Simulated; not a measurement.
# SeAs2K4, PBE: a self-consistent calculation at fixed positions

Program: an electronic-structure code (development build), plane waves with its own PAW datasets. The cell is a known structure type with other elements put in, then strained and with its atoms displaced. It was generated, and needn't be a real material.

## Input

Lengths are in Å, energies in eV and positions fractional. Keys for the starting density, mixing and convergence are left out.

```yaml
crystal:
  lattice:
    - [2.862497, 4.930081, -0.02288]
    - [-2.892709, 4.947524, -0.024094]
    - [-2.880694, 1.611541, 9.117469]
  atoms:
    - { symbol: Se, position: [0.006964, 0.99514, 0.002123] }
    - { symbol: As, position: [0.103784, 0.816603, 0.268382] }
    - { symbol: As, position: [0.910029, 0.171136, 0.723715] }
    - { symbol: K, position: [0.386648, 0.231527, 0.157857] }
    - { symbol: K, position: [0.61476, 0.775331, 0.838057] }
    - { symbol: K, position: [0.21697, 0.588268, 0.634094] }
    - { symbol: K, position: [0.781946, 0.425308, 0.375561] }
kpoints:
  mp_grid: { grid: [4, 4, 2], shift: [0.0, 0.5, 0.0] }
magnetization:
  spin_polarized: false
scf:
  occupations: { method: gaussian, width: 0.0119 }
  lower_state_search: "off"
hamiltonian:
  pseudopotentials: { kind: paw }
  xc: pbe
basis:
  ecutwfc: 420
```

## Result

- Free energy: -21334.6827 eV per cell, -3047.8118 eV per atom (its zero depends on the PAW datasets)
- Energy extrapolated to zero smearing: -21334.6822 eV per cell
- Valence electrons: 82
- k-points at the start of the run: 16
- Spin: not polarised

Electrons near each atom are the smooth valence density's integral over a sphere (radii in Å: Se 1.40, As 1.40, K 1.40). The spheres may overlap, only waves up to 11 Å⁻¹ are summed, and the values aren't ionic charges.

| Atom | Electrons |
|---|---|
| Se 1 | 15.00 |
| As 2 | 13.94 |
| As 3 | 13.91 |
| K 4 | 7.83 |
| K 5 | 7.83 |
| K 6 | 7.85 |
| K 7 | 7.85 |

Long-wave Fourier components of the smooth valence density, as its integral over the cell times exp(-iG·r), in electrons:

| h k l | d, Å | Re | Im |
|---|---|---|---|
| 0 0 1 | 9.126 | 8.68 | 0.16 |
| 0 1 1 | 4.901 | 27.7 | 1.44 |
| 1 0 0 | 4.876 | 27.1 | -1.45 |
| 1 1 0 | 4.868 | 29.9 | -0.19 |
| 0 1 0 | 4.692 | 14.8 | 1.28 |
| 1 0 -1 | 4.670 | 15.5 | -1.62 |
| 1 1 1 | 4.631 | 12.4 | 0.64 |
| 0 0 2 | 4.563 | -17.2 | -1.66 |
| 1 1 -1 | 4.023 | -7.51 | 0.82 |
| 0 1 2 | 4.020 | -8.49 | -2.11 |
| 1 0 1 | 4.008 | -8.34 | -0.71 |
| 0 1 -1 | 3.696 | 12.7 | -0.27 |
| 1 0 -2 | 3.684 | 13.0 | 2.19 |
| 1 1 2 | 3.650 | 11.8 | -2.57 |

This state isn't known to be the ground state.
